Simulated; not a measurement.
# SrS, PBE: a self-consistent calculation at fixed positions

Program: an electronic-structure code (development build), plane waves with its own PAW datasets. The cell is a known structure type with other elements put in, at an estimated volume. It was generated, and needn't be a real material.

## Input

Lengths are in Å, energies in eV and positions fractional. Keys for the starting density, mixing and convergence are left out.

```yaml
crystal:
  lattice:
    - [0.0, 3.018434, 3.018434]
    - [3.018434, 0.0, 3.018434]
    - [3.018434, 3.018434, 0.0]
  atoms:
    - { symbol: Sr, position: [0.0, 0.0, 0.0] }
    - { symbol: S, position: [0.5, 0.5, 0.5] }
kpoints:
  mp_grid: { grid: [5, 5, 5], shift: [0.0, 0.0, 0.0] }
magnetization:
  spin_polarized: false
scf:
  occupations: { method: fermi_dirac, width: 0.1181 }
  lower_state_search: "off"
hamiltonian:
  pseudopotentials: { kind: paw }
  xc: pbe
basis:
  ecutwfc: 420
```

## Result

- Free energy: -4450.6126 eV per cell, -2225.3063 eV per atom (its zero depends on the PAW datasets)
- Energy extrapolated to zero smearing: -4450.6126 eV per cell
- Valence electrons: 16
- k-points at the start of the run: 10
- Spin: not polarised

Electrons near each atom are the smooth valence density's integral over a sphere (radii in Å: Sr 1.40, S 1.32). The spheres may overlap, only waves up to 11 Å⁻¹ are summed, and the values aren't ionic charges.

| Atom | Electrons |
|---|---|
| Sr 1 | 8.03 |
| S 2 | 5.36 |

Long-wave Fourier components of the smooth valence density, as its integral over the cell times exp(-iG·r), in electrons:

| h k l | d, Å | Re | Im |
|---|---|---|---|
| 0 0 1 | 3.485 | 2.03 | 0.00 |
| 0 1 0 | 3.485 | 2.03 | 0.00 |
| 1 0 0 | 3.485 | 2.03 | 0.00 |
| 1 1 1 | 3.485 | 2.03 | 0.00 |
| 0 1 1 | 3.018 | 7.43 | 0.00 |
| 1 0 1 | 3.018 | 7.43 | 0.00 |
| 1 1 0 | 3.018 | 7.43 | 0.00 |
| 0 1 -1 | 2.134 | 3.71 | 0.00 |
| 1 0 -1 | 2.134 | 3.71 | 0.00 |
| 1 1 2 | 2.134 | 3.71 | 0.00 |
| 1 2 1 | 2.134 | 3.71 | 0.00 |
| 1 -1 0 | 2.134 | 3.71 | 0.00 |
| 2 1 1 | 2.134 | 3.71 | 0.00 |
| 0 1 2 | 1.820 | 1.40 | 0.00 |

This state isn't known to be the ground state.
